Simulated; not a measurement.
# La2O2I2, r2SCAN: a self-consistent calculation at fixed positions

Program: an electronic-structure code (development build), plane waves with its own PAW datasets. The cell is disordered. It was generated, and needn't be a real material.

## Input

Lengths are in Å, energies in eV and positions fractional. Keys for the starting density, mixing and convergence are left out.

```yaml
crystal:
  lattice:
    - [5.992089, -0.357066, -0.052753]
    - [0.180744, 4.529175, 0.079935]
    - [0.927462, 0.898808, 6.591873]
  atoms:
    - { symbol: La, position: [0.287245, 0.421261, 0.087206] }
    - { symbol: La, position: [0.76678, 0.87856, 0.251119] }
    - { symbol: O, position: [0.013972, 0.980074, 0.815352] }
    - { symbol: O, position: [0.098483, 0.77488, 0.544421] }
    - { symbol: I, position: [0.533268, 0.992725, 0.724797] }
    - { symbol: I, position: [0.822743, 0.474525, 0.832156] }
kpoints:
  mp_grid: { grid: [3, 4, 3], shift: [0.0, 0.0, 0.0] }
magnetization:
  spin_polarized: false
scf:
  occupations: { method: fermi_dirac, width: 0.0115 }
  lower_state_search: "off"
hamiltonian:
  pseudopotentials: { kind: paw }
  xc: r2scan
basis:
  ecutwfc: 500
```

## Result

- Free energy: -28717.1504 eV per cell, -4786.1917 eV per atom (its zero depends on the PAW datasets)
- Energy extrapolated to zero smearing: -28717.1490 eV per cell
- Valence electrons: 68
- k-points at the start of the run: 19
- Spin: not polarised

Electrons near each atom are the smooth valence density's integral over a sphere (radii in Å: La 1.40, O 0.95, I 1.40). The spheres may overlap, only waves up to 11 Å⁻¹ are summed, and the values aren't ionic charges.

| Atom | Electrons |
|---|---|
| La 1 | 8.08 |
| La 2 | 8.07 |
| O 3 | 5.37 |
| O 4 | 5.33 |
| I 5 | 15.12 |
| I 6 | 14.99 |

Long-wave Fourier components of the smooth valence density, as the integral over the cell of the density times exp(-iG·r), in electrons:

| h k l | d, Å | Re | Im |
|---|---|---|---|
| 0 0 1 | 6.582 | 8.85 | 21.9 |
| 1 0 0 | 5.954 | 1.43 | 12.4 |
| 1 0 1 | 4.721 | -6.98 | 1.21 |
| 0 1 0 | 4.474 | 5.37 | 5.86 |
| 1 0 -1 | 4.162 | 9.45 | 4.44 |
| 0 1 1 | 4.011 | -9.37 | -3.06 |
| 1 -1 0 | 3.647 | -8.05 | -4.88 |
| 1 1 0 | 3.511 | -10.4 | 3.32 |
| 0 1 -1 | 3.452 | -11.2 | -12.2 |
| 1 1 1 | 3.392 | 10.3 | -9.87 |
| 0 0 2 | 3.291 | -17.3 | 2.76 |
| 1 -1 -1 | 3.264 | -6.52 | 18.7 |
| 1 -1 1 | 3.120 | 15.7 | -14.7 |
| 1 0 2 | 3.047 | -5.15 | -5.34 |

This state isn't known to be the ground state.
